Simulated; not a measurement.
# CsCd4As3, PBE +U: a self-consistent calculation at fixed positions

Program: an electronic-structure code (development build), plane waves with its own PAW datasets. The cell is strained, with displaced atoms. It was generated, and needn't be a real material.

## Input

Lengths are in Å, energies in eV and positions fractional. Keys for the starting density, mixing and convergence are left out.

```yaml
crystal:
  lattice:
    - [4.31987, 0.051012, 0.010161]
    - [0.051012, 4.413922, -0.005605]
    - [0.024363, -0.01344, 10.705774]
  atoms:
    - { symbol: Cs, position: [0.016176, 0.98008, 0.510385] }
    - { symbol: Cd, position: [0.031165, 0.507876, 0.170127] }
    - { symbol: Cd, position: [0.500514, 0.025063, 0.146468] }
    - { symbol: Cd, position: [0.998394, 0.549441, 0.833439] }
    - { symbol: Cd, position: [0.48889, 0.057267, 0.844679] }
    - { symbol: As, position: [0.573193, 0.535198, 0.290283] }
    - { symbol: As, position: [0.41388, 0.525915, 0.715028] }
    - { symbol: As, position: [0.027599, 0.923243, 0.008825] }
kpoints:
  mp_grid: { grid: [4, 4, 2], shift: [0.5, 0.0, 0.0] }
magnetization:
  spin_polarized: false
scf:
  occupations: { method: fermi_dirac }
  lower_state_search: "off"
hamiltonian:
  pseudopotentials: { kind: paw }
  xc: pbe
  hubbard:
    projectors: all-electron-ortho-atomic
    sites: [{ species: As, l: p, u_eff: 7.7 }]
basis:
  ecutwfc: 420
```

## Result

- Free energy: -53245.4046 eV per cell, -6655.6756 eV per atom (its zero depends on the PAW datasets)
- Energy extrapolated to zero smearing: -53245.4046 eV per cell
- Valence electrons: 134
- k-points at the start of the run: 16
- Spin: not polarised

Electrons near each atom are the smooth valence density's integral over a sphere (radii in Å: Cs 1.40, Cd 1.40, As 1.40). The spheres may overlap, only waves up to 11 Å⁻¹ are summed, and the values aren't ionic charges.

| Atom | Electrons |
|---|---|
| Cs 1 | 6.69 |
| Cd 2 | 18.92 |
| Cd 3 | 18.77 |
| Cd 4 | 19.03 |
| Cd 5 | 18.74 |
| As 6 | 14.37 |
| As 7 | 14.57 |
| As 8 | 14.50 |

Eigenvalues of the Hubbard occupation matrices (for one spin):

- As 6 4p: 0.76 0.81 0.86
- As 7 4p: 0.78 0.80 0.87
- As 8 4p: 0.82 0.86 0.86

Long-wave Fourier components of the smooth valence density, as its integral over the cell times exp(-iG·r), in electrons:

| h k l | d, Å | Re | Im |
|---|---|---|---|
| 0 0 1 | 10.706 | 40.8 | 0.20 |
| 0 0 2 | 5.353 | -33.3 | -1.69 |
| 0 1 0 | 4.413 | -8.87 | 8.65 |
| 1 0 0 | 4.319 | -4.86 | -7.59 |
| 0 1 -1 | 4.084 | 14.1 | 1.98 |
| 0 1 1 | 4.076 | 14.2 | 2.25 |
| 1 0 1 | 4.012 | 18.4 | -3.93 |
| 1 0 -1 | 3.999 | -0.15 | -3.19 |
| 0 0 3 | 3.569 | -36.0 | -3.20 |
| 0 1 -2 | 3.409 | 39.0 | 4.82 |
| 0 1 2 | 3.401 | 38.0 | -1.36 |
| 1 0 2 | 3.369 | 19.4 | -0.92 |
| 1 0 -2 | 3.354 | 32.2 | 1.73 |
| 1 1 0 | 3.123 | -22.2 | 14.1 |

This state isn't known to be the ground state.
